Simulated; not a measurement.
# Os2Sb4, r2SCAN: a self-consistent calculation at fixed positions

Program: an electronic-structure code (development build), plane waves with its own PAW datasets. The cell is a crystal's, with a point defect. It was generated, and needn't be a real material.

## Input

Lengths are in Å, energies in eV and positions fractional. Keys for the starting density, mixing and convergence are left out.

```yaml
crystal:
  lattice:
    - [5.826869, 0.007393, -0.010027]
    - [0.00832, 6.540442, 0.017106]
    - [-0.005421, 0.008218, 3.151199]
  atoms:
    - { symbol: Os, position: [0.186272, 0.351806, 0.002697] }
    - { symbol: Sb, position: [0.813493, 0.645529, 0.993432] }
    - { symbol: Sb, position: [0.677507, 0.152711, 0.509463] }
    - { symbol: Sb, position: [0.328262, 0.867187, 0.509034] }
    - { symbol: Os, position: [0.992704, 0.003184, 0.030304] }
    - { symbol: Sb, position: [0.502539, 0.495822, 0.493773] }
kpoints:
  mp_grid: { grid: [3, 3, 6], shift: [0.0, 0.5, 0.0] }
magnetization:
  spin_polarized: false
scf:
  occupations: { method: fermi_dirac, width: 0.0127 }
  lower_state_search: "off"
hamiltonian:
  pseudopotentials: { kind: paw }
  xc: r2scan
basis:
  ecutwfc: 500
```

## Result

- Free energy: -48784.3371 eV per cell, -8130.7229 eV per atom (its zero depends on the PAW datasets)
- Energy extrapolated to zero smearing: -48784.3353 eV per cell
- Valence electrons: 92
- k-points at the start of the run: 28
- Spin: not polarised

Electrons near each atom are the smooth valence density's integral over a sphere (radii in Å: Os 1.40, Sb 1.40). The spheres may overlap, only waves up to 11 Å⁻¹ are summed, and the values aren't ionic charges.

| Atom | Electrons |
|---|---|
| Os 1 | 14.82 |
| Sb 2 | 13.46 |
| Sb 3 | 13.48 |
| Sb 4 | 13.35 |
| Os 5 | 15.14 |
| Sb 6 | 13.82 |

Long-wave Fourier components of the smooth valence density, as its integral over the cell times exp(-iG·r), in electrons:

| h k l | d, Å | Re | Im |
|---|---|---|---|
| 0 1 0 | 6.540 | 0.89 | -2.60 |
| 1 0 0 | 5.827 | -0.31 | 0.13 |
| 1 1 0 | 4.356 | 9.92 | -0.25 |
| 1 -1 0 | 4.345 | 13.0 | -0.03 |
| 0 2 0 | 3.270 | 10.0 | 1.02 |
| 0 0 1 | 3.151 | 0.56 | -0.92 |
| 2 0 0 | 2.913 | -4.81 | 0.75 |
| 1 2 0 | 2.855 | 29.9 | -2.25 |
| 1 -2 0 | 2.849 | -29.8 | 0.20 |
| 0 1 1 | 2.845 | -4.28 | -0.23 |
| 0 1 -1 | 2.833 | -3.50 | 1.40 |
| 1 0 -1 | 2.776 | 31.0 | 1.75 |
| 1 0 1 | 2.768 | 30.1 | -1.54 |
| 2 1 0 | 2.664 | -18.3 | 2.19 |

This state isn't known to be the ground state.
